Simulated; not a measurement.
# TeNi3O6, PBE: a self-consistent calculation at fixed positions

Program: an electronic-structure code (development build), plane waves with its own PAW datasets. The cell is strained, with displaced atoms. It was generated, and needn't be a real material.

## Input

Lengths are in Å, energies in eV and positions fractional. Keys for the starting density, mixing and convergence are left out.

```yaml
crystal:
  lattice:
    - [5.435686, -0.089132, -0.02755]
    - [-2.795034, 4.470711, -0.060308]
    - [-2.768327, 1.443087, 4.674258]
  atoms:
    - { symbol: Te, position: [0.196652, 0.872369, 0.437658] }
    - { symbol: Ni, position: [0.658299, 0.397534, 0.928298] }
    - { symbol: Ni, position: [0.3445, 0.642173, 0.04925] }
    - { symbol: O, position: [0.415006, 0.233912, 0.24518] }
    - { symbol: O, position: [0.7391, 0.914922, 0.253824] }
    - { symbol: O, position: [0.057515, 0.553484, 0.244746] }
    - { symbol: Ni, position: [0.896432, 0.139139, 0.59093] }
    - { symbol: O, position: [0.568932, 0.76997, 0.739147] }
    - { symbol: O, position: [0.269459, 0.082564, 0.739819] }
    - { symbol: O, position: [0.954484, 0.435859, 0.769668] }
kpoints:
  mp_grid: { grid: [4, 4, 4], shift: [0.5, 0.0, 0.0] }
magnetization:
  spin_polarized: true
scf:
  occupations: { method: fermi_dirac }
hamiltonian:
  pseudopotentials: { kind: paw }
  xc: pbe
basis:
  ecutwfc: 420
```

## Result

- Free energy: -27895.2106 eV per cell, -2789.5211 eV per atom (its zero depends on the PAW datasets)
- Energy extrapolated to zero smearing: -27895.1653 eV per cell
- Valence electrons: 106
- k-points at the start of the run: 32
- Spin: collinear
- Total spin moment of the cell: about 1.8 μB

Electrons near each atom are the smooth valence density's integral over a sphere (radii in Å: Te 1.40, Ni 1.38, O 0.95). The spheres may overlap, only waves up to 11 Å⁻¹ are summed, and the values aren't ionic charges. The spin moments are the program's own, from other spheres that don't overlap.

| Atom | Electrons | Spin moment, μB |
|---|---|---|
| Te 1 | 14.70 | 0.00 |
| Ni 2 | 17.57 | 1.39 |
| Ni 3 | 17.71 | 1.34 |
| O 4 | 5.81 | 0.04 |
| O 5 | 5.54 | 0.02 |
| O 6 | 5.66 | 0.05 |
| Ni 7 | 17.66 | -1.32 |
| O 8 | 5.69 | 0.07 |
| O 9 | 5.63 | 0.04 |
| O 10 | 5.58 | 0.08 |

Long-wave Fourier components of the smooth valence density, as its integral over the cell times exp(-iG·r), in electrons:

| h k l | d, Å | Re | Im |
|---|---|---|---|
| 0 0 1 | 4.683 | 4.75 | 5.85 |
| 1 -1 -1 | 4.448 | -0.20 | -5.63 |
| 1 0 0 | 4.304 | -1.20 | -2.33 |
| 0 1 0 | 4.259 | -3.47 | -0.93 |
| 1 -1 0 | 3.922 | -11.8 | 5.21 |
| 1 0 -1 | 3.873 | -11.7 | -2.09 |
| 0 1 1 | 3.687 | -20.0 | 4.93 |
| 1 -1 -2 | 2.803 | -38.6 | 4.26 |
| 0 1 -1 | 2.796 | -43.6 | 4.32 |
| 1 0 1 | 2.748 | -37.0 | 3.76 |
| 2 -1 -1 | 2.716 | 34.2 | -8.20 |
| 1 -2 -1 | 2.629 | 34.9 | 1.75 |
| 1 1 0 | 2.555 | 28.2 | -9.29 |
| 1 0 -2 | 2.421 | -0.51 | 3.57 |

This state isn't known to be the ground state.
